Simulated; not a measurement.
# Hg4As4Rb3Li, a composed functional: a self-consistent calculation at fixed positions

Program: an electronic-structure code (development build), plane waves with its own PAW datasets. The cell is a crystal's, with a point defect. It was generated, and needn't be a real material.

## Input

Lengths are in Å, energies in eV and positions fractional. Keys for the starting density, mixing and convergence are left out.

```yaml
crystal:
  lattice:
    - [8.193351, -0.040948, -0.02109]
    - [-0.024166, 4.64968, -0.013415]
    - [-0.022393, -0.024135, 8.572721]
  atoms:
    - { symbol: Hg, position: [0.356012, 0.762967, 0.077685] }
    - { symbol: Hg, position: [0.22423, 0.301226, 0.567028] }
    - { symbol: Hg, position: [0.834855, 0.721831, 0.436231] }
    - { symbol: Hg, position: [0.658479, 0.233017, 0.939875] }
    - { symbol: As, position: [0.692202, 0.683732, 0.120368] }
    - { symbol: As, position: [0.806326, 0.274314, 0.583513] }
    - { symbol: As, position: [0.183281, 0.772149, 0.339525] }
    - { symbol: As, position: [0.301385, 0.153936, 0.906338] }
    - { symbol: Rb, position: [0.455387, 0.79735, 0.662699] }
    - { symbol: Rb, position: [0.027305, 0.102649, 0.15316] }
    - { symbol: Rb, position: [0.996691, 0.723945, 0.821413] }
    - { symbol: Li, position: [0.541871, 0.198849, 0.33239] }
kpoints:
  mp_grid: { grid: [3, 4, 2], shift: [0.5, 0.5, 0.0] }
magnetization:
  spin_polarized: false
scf:
  occupations: { method: fermi_dirac }
  lower_state_search: "off"
hamiltonian:
  pseudopotentials: { kind: paw }
  xc: { exchange: rpw86, correlation: lyp }
basis:
  ecutwfc: 420
```

## Result

- Free energy: -85190.4542 eV per cell, -7099.2045 eV per atom (its zero depends on the PAW datasets)
- Energy extrapolated to zero smearing: -85190.4104 eV per cell
- Valence electrons: 170
- k-points at the start of the run: 12
- Spin: not polarised

Electrons near each atom are the smooth valence density's integral over a sphere (radii in Å: Hg 1.40, As 1.40, Rb 1.40, Li 1.40). The spheres may overlap, only waves up to 11 Å⁻¹ are summed, and the values aren't ionic charges.

| Atom | Electrons |
|---|---|
| Hg 1 | 18.73 |
| Hg 2 | 18.55 |
| Hg 3 | 18.64 |
| Hg 4 | 18.56 |
| As 5 | 13.98 |
| As 6 | 14.00 |
| As 7 | 14.01 |
| As 8 | 14.16 |
| Rb 9 | 7.54 |
| Rb 10 | 7.62 |
| Rb 11 | 7.50 |
| Li 12 | 2.29 |

Long-wave Fourier components of the smooth valence density, as its integral over the cell times exp(-iG·r), in electrons:

| h k l | d, Å | Re | Im |
|---|---|---|---|
| 0 0 1 | 8.572 | 4.41 | -3.15 |
| 1 0 0 | 8.193 | -2.52 | -3.87 |
| 1 0 -1 | 5.939 | -32.5 | 2.96 |
| 1 0 1 | 5.907 | -30.2 | -7.67 |
| 0 1 0 | 4.649 | 3.42 | 7.89 |
| 0 0 2 | 4.286 | 38.1 | -7.48 |
| 0 1 -1 | 4.097 | -26.1 | 0.80 |
| 2 0 0 | 4.096 | -49.8 | 7.85 |
| 0 1 1 | 4.077 | 52.6 | 1.19 |
| 1 -1 0 | 4.061 | -3.96 | -15.3 |
| 1 1 0 | 4.026 | -1.74 | -9.28 |
| 1 0 -2 | 3.806 | -6.81 | -0.59 |
| 1 0 2 | 3.790 | -8.45 | 17.9 |
| 2 0 -1 | 3.704 | 16.6 | -13.3 |

This state isn't known to be the ground state.
